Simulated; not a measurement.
# La4O6, a composed functional: a self-consistent calculation at fixed positions

Program: an electronic-structure code (development build), plane waves with its own PAW datasets. The cell is strained, with displaced atoms. It was generated, and needn't be a real material.

## Input

Lengths are in Å, energies in eV and positions fractional. Keys for the starting density, mixing and convergence are left out.

```yaml
crystal:
  lattice:
    - [5.844977, 3.374903, 0.014655]
    - [-1.942231, 3.364346, -0.005163]
    - [3.909034, 0.004904, 6.075676]
  atoms:
    - { symbol: La, position: [0.038437, 0.619455, 0.249454] }
    - { symbol: La, position: [0.539076, 0.120483, 0.251451] }
    - { symbol: La, position: [0.458284, 0.875221, 0.751601] }
    - { symbol: La, position: [0.960753, 0.378304, 0.747769] }
    - { symbol: O, position: [0.122666, 0.126181, 0.004273] }
    - { symbol: O, position: [0.628758, 0.630442, 0.995037] }
    - { symbol: O, position: [0.375512, 0.620762, 0.001534] }
    - { symbol: O, position: [0.870451, 0.130039, 0.999384] }
    - { symbol: O, position: [0.003022, 0.750095, 0.997786] }
    - { symbol: O, position: [0.495991, 0.251853, 0.999677] }
kpoints:
  mp_grid: { grid: [3, 5, 3], shift: [0.5, 0.5, 0.5] }
magnetization:
  spin_polarized: false
scf:
  occupations: { method: fermi_dirac }
  lower_state_search: "off"
hamiltonian:
  pseudopotentials: { kind: paw }
  xc:
    exchange: { pbe: { weight: 1.0, kappa: 0.921, mu: 0.1951 } }
    correlation: pbesol
basis:
  ecutwfc: 420
```

## Result

- Free energy: -28344.5029 eV per cell, -2834.4503 eV per atom (its zero depends on the PAW datasets)
- Energy extrapolated to zero smearing: -28344.3611 eV per cell
- Valence electrons: 80
- k-points at the start of the run: 23
- Spin: not polarised

Electrons near each atom are the smooth valence density's integral over a sphere (radii in Å: La 1.40, O 0.95). The spheres may overlap, only waves up to 11 Å⁻¹ are summed, and the values aren't ionic charges.

| Atom | Electrons |
|---|---|
| La 1 | 8.74 |
| La 2 | 8.70 |
| La 3 | 8.71 |
| La 4 | 8.73 |
| O 5 | 5.81 |
| O 6 | 5.82 |
| O 7 | 5.80 |
| O 8 | 5.80 |
| O 9 | 5.80 |
| O 10 | 5.81 |

Long-wave Fourier components of the smooth valence density, as its integral over the cell times exp(-iG·r), in electrons:

| h k l | d, Å | Re | Im |
|---|---|---|---|
| 0 0 1 | 6.066 | 33.6 | 0.08 |
| 1 0 1 | 5.909 | -0.18 | -0.11 |
| 1 0 0 | 5.887 | 0.09 | -0.03 |
| 0 1 -1 | 3.703 | 0.21 | 0.22 |
| 0 1 0 | 3.697 | -0.25 | -0.07 |
| 1 0 2 | 3.475 | -0.45 | -0.43 |
| 1 0 -1 | 3.462 | 0.15 | 0.09 |
| 2 0 1 | 3.375 | -0.43 | 0.02 |
| 1 1 0 | 3.367 | -1.31 | -0.07 |
| 1 -1 1 | 3.367 | -0.28 | 0.22 |
| 0 0 2 | 3.033 | 10.4 | 0.15 |
| 2 0 2 | 2.954 | -5.95 | 0.03 |
| 1 -1 2 | 2.949 | 22.5 | 0.09 |
| 1 1 -1 | 2.944 | -5.35 | -0.10 |

This state isn't known to be the ground state.
